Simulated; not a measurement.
# Si8Al12Dy8, PBE: a self-consistent calculation at fixed positions

Program: an electronic-structure code (development build), plane waves with its own PAW datasets. The cell is a slab in vacuum. It was generated, and needn't be a real material.

## Input

Lengths are in Å, energies in eV and positions fractional. Keys for the starting density, mixing and convergence are left out.

```yaml
crystal:
  lattice:
    - [6.535858, 0.0, 0.0]
    - [0.000445, 3.99303, 0.0]
    - [0.0, 0.0, 35.97855094]
  atoms:
    - { symbol: Si, position: [0.360958, 0.072678, 0.23625187] }
    - { symbol: Si, position: [0.474988, 0.543565, 0.37547364] }
    - { symbol: Si, position: [0.655384, 0.093596, 0.51626847] }
    - { symbol: Si, position: [0.80815, 0.588216, 0.65444671] }
    - { symbol: Si, position: [0.767883, 0.556017, 0.33209727] }
    - { symbol: Si, position: [0.923346, 0.066513, 0.46299654] }
    - { symbol: Si, position: [0.07031, 0.590425, 0.59898883] }
    - { symbol: Si, position: [0.19463, 0.120166, 0.74078669] }
    - { symbol: Al, position: [0.945824, 0.091483, 0.29832679] }
    - { symbol: Al, position: [0.106201, 0.540039, 0.43250849] }
    - { symbol: Al, position: [0.235407, 0.079971, 0.5698044] }
    - { symbol: Al, position: [0.365008, 0.56518, 0.71131725] }
    - { symbol: Al, position: [0.148156, 0.578997, 0.27166396] }
    - { symbol: Al, position: [0.315271, 0.058583, 0.40761264] }
    - { symbol: Al, position: [0.488073, 0.57602, 0.54997198] }
    - { symbol: Al, position: [0.649746, 0.064132, 0.67384614] }
    - { symbol: Dy, position: [0.694165, 0.503071, 0.24312668] }
    - { symbol: Dy, position: [0.830081, 0.070345, 0.38380236] }
    - { symbol: Dy, position: [0.996883, 0.573586, 0.5252202] }
    - { symbol: Dy, position: [0.198254, 0.018159, 0.66224589] }
    - { symbol: Dy, position: [0.402656, 0.064161, 0.32000874] }
    - { symbol: Dy, position: [0.595122, 0.57971, 0.46090793] }
    - { symbol: Dy, position: [0.725129, 0.031114, 0.5949549] }
    - { symbol: Dy, position: [0.884429, 0.628153, 0.73148842] }
    - { symbol: Al, position: [0.120493, 0.594576, 0.34606415] }
    - { symbol: Al, position: [0.310562, 0.061765, 0.49223236] }
    - { symbol: Al, position: [0.442211, 0.517471, 0.63147359] }
    - { symbol: Al, position: [0.585141, 0.105354, 0.76374813] }
kpoints:
  mp_grid: { grid: [3, 5, 1], shift: [0.0, 0.0, 0.0] }
magnetization:
  spin_polarized: false
scf:
  occupations: { method: fermi_dirac }
  lower_state_search: "off"
hamiltonian:
  pseudopotentials: { kind: paw }
  xc: pbe
efield:
  axis: 3
  dipole_correction: true
  amplitude: -0.194
basis:
  ecutwfc: 420
```

## Result

- Free energy: -96357.2360 eV per cell, -3441.3299 eV per atom (its zero depends on the PAW datasets)
- Energy extrapolated to zero smearing: -96354.2354 eV per cell
- Valence electrons: 228
- k-points at the start of the run: 8
- Spin: not polarised

Electrons near each atom are the smooth valence density's integral over a sphere (radii in Å: Si 1.40, Al 1.40, Dy 1.40). The spheres may overlap, only waves up to 11 Å⁻¹ are summed, and the values aren't ionic charges.

| Atom | Electrons |
|---|---|
| Si 1 | 3.06 |
| Si 2 | 3.54 |
| Si 3 | 3.58 |
| Si 4 | 3.63 |
| Si 5 | 3.61 |
| Si 6 | 3.44 |
| Si 7 | 3.50 |
| Si 8 | 3.38 |
| Al 9 | 2.24 |
| Al 10 | 2.19 |
| Al 11 | 2.27 |
| Al 12 | 2.21 |
| Al 13 | 2.15 |
| Al 14 | 2.22 |
| Al 15 | 2.21 |
| Al 16 | 2.38 |
| Dy 17 | 17.87 |
| Dy 18 | 18.06 |
| Dy 19 | 18.04 |
| Dy 20 | 18.10 |
| Dy 21 | 18.05 |
| Dy 22 | 18.03 |
| Dy 23 | 18.08 |
| Dy 24 | 17.96 |
| Al 25 | 2.36 |
| Al 26 | 2.17 |
| Al 27 | 2.27 |
| Al 28 | 1.81 |

Long-wave Fourier components of the smooth valence density, as its integral over the cell times exp(-iG·r), in electrons:

| h k l | d, Å | Re | Im |
|---|---|---|---|
| 0 0 1 | 35.979 | -129 | -4.45 |
| 0 0 2 | 17.989 | -20.5 | -4.20 |
| 0 0 3 | 11.993 | 36.9 | 6.21 |
| 0 0 4 | 8.995 | 18.0 | 3.16 |
| 0 0 5 | 7.196 | -16.1 | 0.25 |
| 1 0 0 | 6.536 | 4.85 | 37.8 |
| 1 0 1 | 6.431 | 4.87 | 10.5 |
| 1 0 -1 | 6.431 | -16.3 | -53.3 |
| 1 0 2 | 6.143 | -1.50 | -11.4 |
| 1 0 -2 | 6.143 | 10.5 | 22.2 |
| 0 0 6 | 5.996 | -9.28 | -10.3 |
| 1 0 3 | 5.739 | -1.27 | -28.1 |
| 1 0 -3 | 5.739 | -2.15 | -4.78 |
| 1 0 4 | 5.287 | 0.79 | 15.3 |

This state isn't known to be the ground state.
